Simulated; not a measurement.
# Se3, a composed functional: a self-consistent calculation at fixed positions

Program: an electronic-structure code (development build), plane waves with its own PAW datasets. The cell is a known structure type with other elements put in, at an estimated volume, with no exact symmetry. It was generated, and needn't be a real material.

## Input

Lengths are in Å, energies in eV and positions fractional. Keys for the starting density, mixing and convergence are left out.

```yaml
crystal:
  lattice:
    - [-0.02756116, 4.17113597, 0.00564865]
    - [3.67306592, -2.11017531, -0.00807558]
    - [-0.10783253, -0.00395524, -3.43771262]
  atoms:
    - { symbol: Se, position: [0.352302, 0.66359, 0.351552] }
    - { symbol: Se, position: [0.700067, 0.35389, 0.688229] }
    - { symbol: Se, position: [0.980116, 0.004421, 0.010893] }
kpoints:
  mp_grid: { grid: [5, 5, 5], shift: [0.0, 0.5, 0.5] }
magnetization:
  spin_polarized: false
scf:
  occupations: { method: fermi_dirac }
  lower_state_search: "off"
hamiltonian:
  pseudopotentials: { kind: paw }
  xc: { exchange: { b88: 0.27, pbe: 0.73 }, correlation: pbe }
basis:
  ecutwfc: 420
```

## Result

- Free energy: -16414.6589 eV per cell, -5471.5530 eV per atom (its zero depends on the PAW datasets)
- Energy extrapolated to zero smearing: -16414.6384 eV per cell
- Valence electrons: 48
- k-points at the start of the run: 63
- Spin: not polarised

Electrons near each atom are the smooth valence density's integral over a sphere (radii in Å: Se 1.40). The spheres may overlap, only waves up to 11 Å⁻¹ are summed, and the values aren't ionic charges.

| Atom | Electrons |
|---|---|
| Se 1 | 15.05 |
| Se 2 | 15.05 |
| Se 3 | 15.05 |

Long-wave Fourier components of the smooth valence density, as its integral over the cell times exp(-iG·r), in electrons:

| h k l | d, Å | Re | Im |
|---|---|---|---|
| 0 1 0 | 3.657 | -1.49 | 0.41 |
| 1 -1 0 | 3.644 | 0.53 | 3.07 |
| 1 0 0 | 3.603 | 1.00 | 3.29 |
| 0 0 1 | 3.438 | 0.28 | 0.63 |
| 0 1 -1 | 2.543 | 1.09 | -0.21 |
| 1 -1 1 | 2.517 | 28.1 | -3.63 |
| 1 0 -1 | 2.509 | 28.4 | 1.08 |
| 1 -1 -1 | 2.485 | -0.87 | 1.90 |
| 0 1 1 | 2.468 | 27.8 | -4.25 |
| 1 0 1 | 2.466 | -0.49 | 3.46 |
| 1 -2 0 | 2.117 | 24.5 | 0.58 |
| 1 1 0 | 2.093 | 23.9 | -2.73 |
| 2 -1 0 | 2.085 | 23.4 | -2.17 |
| 0 2 0 | 1.829 | 1.93 | 0.18 |

This state isn't known to be the ground state.
